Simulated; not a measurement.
# Pt2Ce2, a composed functional: a self-consistent calculation at fixed positions

Program: an electronic-structure code (development build), plane waves with its own PAW datasets. The cell matches entry 1539783 of the Crystallography Open Database, at 0.981 times its volume per atom.

## Input

Lengths are in Å, energies in eV and positions fractional. Keys for the starting density, mixing and convergence are left out.

```yaml
crystal:
  lattice:
    - [1.92928128, 5.38698648, 0.0]
    - [1.92928128, -5.38698648, 0.0]
    - [0.0, 0.0, -4.48642341]
  atoms:
    - { symbol: Pt, position: [0.414, 0.586, 0.75] }
    - { symbol: Pt, position: [0.586, 0.414, 0.25] }
    - { symbol: Ce, position: [0.1362, 0.8638, 0.75], spin: 1.0 }
    - { symbol: Ce, position: [0.8638, 0.1362, 0.25], spin: 1.0 }
kpoints:
  mp_grid: { grid: [5, 5, 4], shift: [0, 0, 0] }
magnetization:
  spin_polarized: true
scf:
  occupations: { method: fermi_dirac }
hamiltonian:
  pseudopotentials: { kind: paw }
  xc: { exchange: pbe, correlation: pbe, exx: { coeff: 0.088 } }
basis:
  ecutwfc: 420
```

## Result

- Free energy: -38202.3414 eV per cell, -9550.5853 eV per atom (its zero depends on the PAW datasets)
- Energy extrapolated to zero smearing: -38202.2925 eV per cell
- Valence electrons: 60
- k-points at the start of the run: 27
- Spin: collinear
- Total spin moment of the cell: about 2.1 μB

Electrons near each atom are the smooth valence density's integral over a sphere (radii in Å: Pt 1.40, Ce 1.40). The spheres may overlap, only waves up to 11 Å⁻¹ are summed, and the values aren't ionic charges. The spin moments are the program's own, from other spheres that don't overlap.

| Atom | Electrons | Spin moment, μB |
|---|---|---|
| Pt 1 | 17.09 | -0.01 |
| Pt 2 | 17.09 | -0.01 |
| Ce 3 | 9.40 | 0.95 |
| Ce 4 | 9.40 | 0.95 |

Long-wave Fourier components of the smooth valence density, as its integral over the cell times exp(-iG·r), in electrons:

| h k l | d, Å | Re | Im |
|---|---|---|---|
| 1 -1 0 | 5.387 | 12.0 | 0.00 |
| 1 0 0 | 3.633 | -13.8 | 0.00 |
| 0 1 0 | 3.633 | -13.8 | 0.00 |
| 1 -1 1 | 3.447 | -10.4 | 0.00 |
| 1 -1 -1 | 3.447 | 10.4 | 0.00 |
| 0 1 1 | 2.823 | -16.8 | 0.00 |
| 0 1 -1 | 2.823 | 16.8 | 0.00 |
| 1 0 1 | 2.823 | 16.8 | 0.00 |
| 1 0 -1 | 2.823 | -16.8 | 0.00 |
| 2 -2 0 | 2.693 | -18.2 | 0.00 |
| 2 -1 0 | 2.629 | -4.95 | 0.00 |
| 1 -2 0 | 2.629 | -4.95 | 0.00 |
| 2 -2 1 | 2.309 | -14.6 | 0.00 |
| 2 -2 -1 | 2.309 | 14.6 | 0.00 |

This state isn't known to be the ground state. An open f shell has many self-consistent states, and a run often ends in a higher one.
